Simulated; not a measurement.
# SBeO4, LDA: a self-consistent calculation at fixed positions

Program: an electronic-structure code (development build), plane waves with its own PAW datasets. The cell is strained, with displaced atoms. It was generated, and needn't be a real material.

## Input

Lengths are in Å, energies in eV and positions fractional. Keys for the starting density, mixing and convergence are left out.

```yaml
crystal:
  lattice:
    - [0.118103, 4.580426, 0.026915]
    - [4.453563, 0.118103, 0.000548]
    - [2.285412, 2.328583, -3.459277]
  atoms:
    - { symbol: S, position: [0.015788, 0.98258, 0.976059] }
    - { symbol: Be, position: [0.764683, 0.231807, 0.487789] }
    - { symbol: O, position: [0.330856, 0.945634, 0.796064] }
    - { symbol: O, position: [0.995677, 0.07987, 0.2543] }
    - { symbol: O, position: [0.910245, 0.257401, 0.735413] }
    - { symbol: O, position: [0.753606, 0.638457, 0.246586] }
kpoints:
  mp_grid: { grid: [5, 5, 5], shift: [0.0, 0.5, 0.5] }
magnetization:
  spin_polarized: false
scf:
  occupations: { method: fermi_dirac, width: 0.0167 }
  lower_state_search: "off"
hamiltonian:
  pseudopotentials: { kind: paw }
  xc: lda
basis:
  ecutwfc: 420
```

## Result

- Free energy: -3178.9491 eV per cell, -529.8248 eV per atom (its zero depends on the PAW datasets)
- Energy extrapolated to zero smearing: -3178.9491 eV per cell
- Valence electrons: 32
- k-points at the start of the run: 63
- Spin: not polarised

Electrons near each atom are the smooth valence density's integral over a sphere (radii in Å: S 1.32, Be 1.31, O 0.95). The spheres may overlap, only waves up to 11 Å⁻¹ are summed, and the values aren't ionic charges.

| Atom | Electrons |
|---|---|
| S 1 | 10.89 |
| Be 2 | 4.31 |
| O 3 | 6.20 |
| O 4 | 5.96 |
| O 5 | 5.98 |
| O 6 | 6.01 |

Long-wave Fourier components of the smooth valence density, as the integral over the cell of the density times exp(-iG·r), in electrons:

| h k l | d, Å | Re | Im |
|---|---|---|---|
| 1 0 0 | 3.842 | 10.2 | 3.92 |
| 1 0 1 | 3.800 | 8.53 | -5.24 |
| 0 1 1 | 3.747 | 8.71 | 5.62 |
| 0 1 0 | 3.746 | 8.71 | -2.27 |
| 0 0 1 | 3.473 | 3.03 | 0.03 |
| 1 1 1 | 3.276 | 4.71 | 0.45 |
| 1 -1 0 | 3.110 | 3.17 | -0.36 |
| 1 1 0 | 2.393 | 3.27 | -11.1 |
| 1 1 2 | 2.373 | 1.20 | 10.5 |
| 1 -1 -1 | 2.326 | 1.96 | 8.90 |
| 1 -1 1 | 2.307 | -0.36 | -11.7 |
| 2 0 1 | 2.288 | -5.15 | 0.15 |
| 0 2 1 | 2.224 | -6.45 | -0.99 |
| 1 0 -1 | 2.076 | -4.30 | 0.83 |

This state isn't known to be the ground state.
